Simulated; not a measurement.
# Rb4Se4Li2, PBEsol: a self-consistent calculation at fixed positions

Program: an electronic-structure code (development build), plane waves with its own PAW datasets. The cell is a known structure type with other elements put in, at an estimated volume. It was generated, and needn't be a real material.

## Input

Lengths are in Å, energies in eV and positions fractional. Keys for the starting density, mixing and convergence are left out.

```yaml
crystal:
  lattice:
    - [0.0, 0.0, 6.589824]
    - [7.369697, 0.0, 0.0]
    - [3.684849, 6.872002, -3.294912]
  atoms:
    - { symbol: Rb, position: [0.14753, 0.19177, 0.29506] }
    - { symbol: Rb, position: [0.85247, 0.80823, 0.70494] }
    - { symbol: Rb, position: [0.35247, 0.48683, 0.70494] }
    - { symbol: Rb, position: [0.64753, 0.51317, 0.29506] }
    - { symbol: Se, position: [0.89752, 0.29268, 0.79504] }
    - { symbol: Se, position: [0.10248, 0.70732, 0.20496] }
    - { symbol: Se, position: [0.60248, 0.08772, 0.20496] }
    - { symbol: Se, position: [0.39752, 0.91228, 0.79504] }
    - { symbol: Li, position: [0.25, 0.0, 0.0] }
    - { symbol: Li, position: [0.75, 0.0, 0.0] }
kpoints:
  mp_grid: { grid: [3, 3, 3], shift: [0.0, 0.0, 0.0] }
magnetization:
  spin_polarized: false
scf:
  occupations: { method: fermi_dirac, width: 0.03 }
  lower_state_search: "off"
hamiltonian:
  pseudopotentials: { kind: paw }
  xc: pbesol
basis:
  ecutwfc: 420
```

## Result

- Free energy: -34979.7739 eV per cell, -3497.9774 eV per atom (its zero depends on the PAW datasets)
- Energy extrapolated to zero smearing: -34979.7454 eV per cell
- Valence electrons: 106
- k-points at the start of the run: 8
- Spin: not polarised

Electrons near each atom are the smooth valence density's integral over a sphere (radii in Å: Rb 1.40, Se 1.40, Li 1.40). The spheres may overlap, only waves up to 11 Å⁻¹ are summed, and the values aren't ionic charges.

| Atom | Electrons |
|---|---|
| Rb 1 | 7.44 |
| Rb 2 | 7.44 |
| Rb 3 | 7.44 |
| Rb 4 | 7.44 |
| Se 5 | 14.90 |
| Se 6 | 14.90 |
| Se 7 | 14.90 |
| Se 8 | 14.90 |
| Li 9 | 2.80 |
| Li 10 | 2.80 |

Long-wave Fourier components of the smooth valence density, as its integral over the cell times exp(-iG·r), in electrons:

| h k l | d, Å | Re | Im |
|---|---|---|---|
| 0 0 1 | 6.872 | 13.5 | 0.00 |
| 0 1 0 | 6.495 | 13.1 | 0.00 |
| 0 1 1 | 6.495 | 13.1 | 0.00 |
| 1 1 1 | 3.996 | 27.6 | 0.00 |
| 1 1 -1 | 3.996 | -27.6 | 0.00 |
| 1 -1 0 | 3.996 | -27.6 | 0.00 |
| 1 -1 -2 | 3.996 | 27.6 | 0.00 |
| 0 1 -1 | 3.891 | 8.46 | 0.00 |
| 0 1 2 | 3.891 | 8.46 | 0.00 |
| 0 2 1 | 3.685 | -41.0 | 0.00 |
| 0 0 2 | 3.436 | -52.5 | 0.00 |
| 2 0 -1 | 3.295 | 61.1 | 0.00 |
| 0 2 0 | 3.247 | -3.29 | 0.00 |
| 0 2 2 | 3.247 | -3.29 | 0.00 |

This state isn't known to be the ground state.
